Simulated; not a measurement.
# Os2GdSi2, PBE: a self-consistent calculation at fixed positions

Program: an electronic-structure code (development build), plane waves with its own PAW datasets. The cell is a known structure type with other elements put in, at an estimated volume. It was generated, and needn't be a real material.

## Input

Lengths are in Å, energies in eV and positions fractional. Keys for the starting density, mixing and convergence are left out.

```yaml
crystal:
  lattice:
    - [0.0, 4.15730336, 0.0]
    - [4.15730336, 0.0, 0.0]
    - [2.07865168, 2.07865168, -4.83039105]
  atoms:
    - { symbol: Os, position: [0.75, 0.25, 0.5] }
    - { symbol: Os, position: [0.25, 0.75, 0.5] }
    - { symbol: Gd, position: [0.0, 0.0, 0.0] }
    - { symbol: Si, position: [0.375, 0.375, 0.25] }
    - { symbol: Si, position: [0.625, 0.625, 0.75] }
kpoints:
  mp_grid: { grid: [5, 5, 4], shift: [0.0, 0.0, 0.0] }
magnetization:
  spin_polarized: true
scf:
  occupations: { method: fermi_dirac, width: 0.0731 }
hamiltonian:
  pseudopotentials: { kind: paw }
  xc: pbe
basis:
  ecutwfc: 420
```

## Result

- Free energy: -33376.4319 eV per cell, -6675.2864 eV per atom (its zero depends on the PAW datasets)
- Energy extrapolated to zero smearing: -33376.4057 eV per cell
- Valence electrons: 58
- k-points at the start of the run: 33
- Spin: collinear
- Total spin moment of the cell: about 7.1 μB

Electrons near each atom are the smooth valence density's integral over a sphere (radii in Å: Os 1.40, Gd 1.40, Si 1.40). The spheres may overlap, only waves up to 11 Å⁻¹ are summed, and the values aren't ionic charges. The spin moments are the program's own, from other spheres that don't overlap.

| Atom | Electrons | Spin moment, μB |
|---|---|---|
| Os 1 | 15.13 | 0.00 |
| Os 2 | 15.13 | 0.00 |
| Gd 3 | 15.74 | 6.98 |
| Si 4 | 4.12 | 0.00 |
| Si 5 | 4.12 | 0.00 |

Long-wave Fourier components of the smooth valence density, as its integral over the cell times exp(-iG·r), in electrons:

| h k l | d, Å | Re | Im |
|---|---|---|---|
| 0 0 1 | 4.830 | -11.4 | 0.00 |
| 0 1 0 | 3.819 | 9.84 | 0.00 |
| 0 1 1 | 3.819 | 9.85 | 0.00 |
| 1 0 0 | 3.819 | 9.84 | 0.00 |
| 1 0 1 | 3.819 | 9.85 | 0.00 |
| 1 1 1 | 2.940 | -5.56 | 0.00 |
| 1 -1 0 | 2.940 | -5.56 | 0.00 |
| 0 1 2 | 2.546 | 9.74 | 0.00 |
| 0 1 -1 | 2.546 | 9.74 | 0.00 |
| 1 0 2 | 2.546 | 9.74 | 0.00 |
| 1 0 -1 | 2.546 | 9.74 | 0.00 |
| 1 1 0 | 2.511 | 23.4 | 0.00 |
| 1 1 2 | 2.511 | 23.4 | 0.00 |
| 1 -1 1 | 2.511 | 23.4 | 0.00 |

This state isn't known to be the ground state.
